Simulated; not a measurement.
# Cl12Hf2Fe2, r2SCAN: a self-consistent calculation at fixed positions

Program: an electronic-structure code (development build), plane waves with its own PAW datasets. The cell is strained, with displaced atoms. It was generated, and needn't be a real material.

## Input

Lengths are in Å, energies in eV and positions fractional. Keys for the starting density, mixing and convergence are left out.

```yaml
crystal:
  lattice:
    - [3.237829, 5.564989, 0.061027]
    - [-3.158976, 5.519463, -0.054875]
    - [0.217598, 0.006668, 11.745016]
  atoms:
    - { symbol: Cl, position: [0.327564, 0.966857, 0.634836] }
    - { symbol: Cl, position: [0.634835, 0.393549, 0.657773] }
    - { symbol: Cl, position: [0.975242, 0.683606, 0.645243] }
    - { symbol: Cl, position: [0.722767, 0.921929, 0.86523] }
    - { symbol: Cl, position: [0.929673, 0.345571, 0.863256] }
    - { symbol: Cl, position: [0.385324, 0.61665, 0.85668] }
    - { symbol: Cl, position: [0.667548, 0.073753, 0.365349] }
    - { symbol: Cl, position: [0.358617, 0.631908, 0.372189] }
    - { symbol: Cl, position: [0.025667, 0.32905, 0.404956] }
    - { symbol: Cl, position: [0.314427, 0.006071, 0.129362] }
    - { symbol: Cl, position: [0.012194, 0.694496, 0.137058] }
    - { symbol: Cl, position: [0.682279, 0.335208, 0.136114] }
    - { symbol: Hf, position: [0.640816, 0.706186, 0.759693] }
    - { symbol: Hf, position: [0.370819, 0.329615, 0.245176] }
    - { symbol: Fe, position: [0.964423, 0.010171, 0.750049] }
    - { symbol: Fe, position: [0.0088, 0.977964, 0.260807] }
kpoints:
  mp_grid: { grid: [3, 3, 2], shift: [0.0, 0.5, 0.0] }
magnetization:
  spin_polarized: false
scf:
  occupations: { method: fermi_dirac }
  lower_state_search: "off"
hamiltonian:
  pseudopotentials: { kind: paw }
  xc: r2scan
basis:
  ecutwfc: 500
```

## Result

- Free energy: -53460.0476 eV per cell, -3341.2530 eV per atom (its zero depends on the PAW datasets)
- Energy extrapolated to zero smearing: -53460.0442 eV per cell
- Valence electrons: 168
- k-points at the start of the run: 10
- Spin: not polarised

Electrons near each atom are the smooth valence density's integral over a sphere (radii in Å: Cl 1.28, Hf 1.40, Fe 1.40). The spheres may overlap, only waves up to 11 Å⁻¹ are summed, and the values aren't ionic charges.

| Atom | Electrons |
|---|---|
| Cl 1 | 6.26 |
| Cl 2 | 6.35 |
| Cl 3 | 6.29 |
| Cl 4 | 6.55 |
| Cl 5 | 6.30 |
| Cl 6 | 6.34 |
| Cl 7 | 6.35 |
| Cl 8 | 6.25 |
| Cl 9 | 6.14 |
| Cl 10 | 6.20 |
| Cl 11 | 6.24 |
| Cl 12 | 6.25 |
| Hf 13 | 24.53 |
| Hf 14 | 23.84 |
| Fe 15 | 15.24 |
| Fe 16 | 15.23 |

Long-wave Fourier components of the smooth valence density, as its integral over the cell times exp(-iG·r), in electrons:

| h k l | d, Å | Re | Im |
|---|---|---|---|
| 0 0 1 | 11.739 | 0.67 | 2.71 |
| 0 0 2 | 5.870 | -81.9 | 3.47 |
| 1 0 0 | 5.572 | -2.23 | 7.01 |
| 1 1 0 | 5.542 | 14.2 | 4.42 |
| 0 1 0 | 5.504 | 6.76 | 4.52 |
| 1 0 1 | 5.098 | -41.8 | 4.51 |
| 0 1 -1 | 5.044 | 41.4 | 1.33 |
| 1 1 1 | 5.013 | 40.1 | -7.48 |
| 1 1 -1 | 5.010 | -42.4 | 6.11 |
| 1 0 -1 | 4.972 | 38.4 | 3.30 |
| 0 1 1 | 4.925 | -42.2 | 3.95 |
| 1 0 2 | 4.108 | -2.97 | -5.75 |
| 0 1 -2 | 4.079 | -9.47 | -3.03 |
| 1 1 2 | 4.031 | -10.2 | -6.46 |

This state isn't known to be the ground state.
